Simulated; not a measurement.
# Cu2Sc2O4, r2SCAN: a self-consistent calculation at fixed positions

Program: an electronic-structure code (development build), plane waves with its own PAW datasets. The cell matches entry 4000164 of the Crystallography Open Database, at 0.966 times its volume per atom.

## Input

Lengths are in Å, energies in eV and positions fractional. Keys for the starting density, mixing and convergence are left out.

```yaml
crystal:
  lattice:
    - [3.19004628, 0.0, 0.0]
    - [-1.59502314, 2.76266409, 0.0]
    - [0.0, 0.0, 11.28055715]
  atoms:
    - { symbol: Cu, position: [0.3333, 0.6667, 0.25] }
    - { symbol: Cu, position: [0.6666, 0.3333, 0.75] }
    - { symbol: Sc, position: [0.0, 0.0, 0.0] }
    - { symbol: Sc, position: [0.0, 0.0, 0.5] }
    - { symbol: O, position: [0.3333, 0.6667, 0.08969] }
    - { symbol: O, position: [0.6666, 0.3333, 0.58969] }
    - { symbol: O, position: [0.3333, 0.6667, 0.41031] }
    - { symbol: O, position: [0.6667, 0.3334, 0.91031] }
kpoints:
  mp_grid: { grid: [6, 6, 2], shift: [0.0, 0.0, 0.0] }
magnetization:
  spin_polarized: false
scf:
  occupations: { method: fermi_dirac }
hamiltonian:
  pseudopotentials: { kind: paw }
  xc: r2scan
basis:
  ecutwfc: 500
```

## Result

- Free energy: -19828.3386 eV per cell, -2478.5423 eV per atom (its zero depends on the PAW datasets)
- Energy extrapolated to zero smearing: -19828.3386 eV per cell
- Valence electrons: 84
- k-points at the start of the run: 40
- Spin: not polarised

Electrons near each atom are the smooth valence density's integral over a sphere (radii in Å: Cu 1.40, Sc 1.40, O 0.95). The spheres may overlap, only waves up to 11 Å⁻¹ are summed, and the values aren't ionic charges.

| Atom | Electrons |
|---|---|
| Cu 1 | 19.15 |
| Cu 2 | 19.15 |
| Sc 3 | 10.02 |
| Sc 4 | 10.02 |
| O 5 | 5.84 |
| O 6 | 5.84 |
| O 7 | 5.84 |
| O 8 | 5.84 |

Long-wave Fourier components of the smooth valence density, as its integral over the cell times exp(-iG·r), in electrons:

| h k l | d, Å | Re | Im |
|---|---|---|---|
| 0 0 2 | 5.640 | -7.20 | 0.00 |
| 0 0 4 | 2.820 | 29.5 | 0.00 |
| 0 1 0 | 2.763 | -10.9 | 0.00 |
| 1 0 0 | 2.763 | -10.9 | -0.01 |
| 1 -1 0 | 2.763 | -10.9 | -0.01 |
| 0 1 1 | 2.683 | 31.6 | 0.00 |
| 0 1 -1 | 2.683 | -31.6 | 0.00 |
| 1 0 1 | 2.683 | -31.6 | -0.01 |
| 1 0 -1 | 2.683 | 31.6 | 0.01 |
| 1 -1 1 | 2.683 | 31.6 | 0.01 |
| 1 -1 -1 | 2.683 | -31.6 | -0.01 |
| 0 1 2 | 2.481 | 20.3 | 0.00 |
| 0 1 -2 | 2.481 | 20.3 | 0.00 |
| 1 0 2 | 2.481 | 20.4 | 0.01 |

This state isn't known to be the ground state.
